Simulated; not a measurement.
# Co5FeP4, a composed functional: a self-consistent calculation at fixed positions

Program: an electronic-structure code (development build), plane waves with its own PAW datasets. The cell is a crystal's, with a point defect. It was generated, and needn't be a real material.

## Input

Lengths are in Å, energies in eV and positions fractional. Keys for the starting density, mixing and convergence are left out.

```yaml
crystal:
  lattice:
    - [3.265765, 5.638718, -0.094497]
    - [-3.284157, 5.649337, -0.086505]
    - [-0.004088, -0.053445, 3.308705]
  atoms:
    - { symbol: Co, position: [0.549198, 0.914548, 0.010973] }
    - { symbol: Co, position: [0.930924, 0.530012, 0.984929] }
    - { symbol: Co, position: [0.53702, 0.535786, 0.976851] }
    - { symbol: Co, position: [0.601717, 0.202651, 0.546823] }
    - { symbol: Co, position: [0.190799, 0.199628, 0.515336] }
    - { symbol: Fe, position: [0.000813, 0.995967, 0.004674] }
    - { symbol: P, position: [0.812975, 0.37136, 0.516743] }
    - { symbol: P, position: [0.356216, 0.829016, 0.483556] }
    - { symbol: P, position: [0.817559, 0.823229, 0.473521] }
    - { symbol: P, position: [0.353204, 0.317785, 0.997367] }
kpoints:
  mp_grid: { grid: [3, 3, 5], shift: [0.0, 0.5, 0.0] }
magnetization:
  spin_polarized: false
scf:
  occupations: { method: fermi_dirac }
  lower_state_search: "off"
hamiltonian:
  pseudopotentials: { kind: paw }
  xc: { exchange: r2scan, correlation: pbe }
basis:
  ecutwfc: 500
```

## Result

- Free energy: -33178.1405 eV per cell, -3317.8140 eV per atom (its zero depends on the PAW datasets)
- Energy extrapolated to zero smearing: -33177.9731 eV per cell
- Valence electrons: 121
- k-points at the start of the run: 23
- Spin: not polarised

Electrons near each atom are the smooth valence density's integral over a sphere (radii in Å: Co 1.39, Fe 1.40, P 1.39). The spheres may overlap, only waves up to 11 Å⁻¹ are summed, and the values aren't ionic charges.

| Atom | Electrons |
|---|---|
| Co 1 | 17.46 |
| Co 2 | 17.24 |
| Co 3 | 17.28 |
| Co 4 | 17.64 |
| Co 5 | 17.50 |
| Fe 6 | 15.40 |
| P 7 | 5.43 |
| P 8 | 5.06 |
| P 9 | 5.09 |
| P 10 | 5.33 |

Long-wave Fourier components of the smooth valence density, as its integral over the cell times exp(-iG·r), in electrons:

| h k l | d, Å | Re | Im |
|---|---|---|---|
| 0 1 0 | 5.673 | 6.04 | -14.4 |
| 1 0 0 | 5.657 | -9.77 | 10.4 |
| 1 1 0 | 5.642 | -9.76 | -9.71 |
| 0 0 1 | 3.307 | 21.5 | 6.74 |
| 1 -1 0 | 3.275 | 8.37 | -6.13 |
| 1 2 0 | 3.266 | 7.57 | 7.12 |
| 2 1 0 | 3.257 | -17.5 | -2.00 |
| 1 1 -1 | 2.894 | 4.21 | -12.7 |
| 1 0 -1 | 2.878 | 4.13 | 15.8 |
| 0 1 -1 | 2.875 | -15.6 | 34.5 |
| 0 1 1 | 2.840 | -5.54 | 28.5 |
| 0 2 0 | 2.836 | 16.5 | -7.46 |
| 1 0 1 | 2.833 | 0.72 | 10.6 |
| 2 0 0 | 2.828 | 31.5 | -18.3 |

This state isn't known to be the ground state.
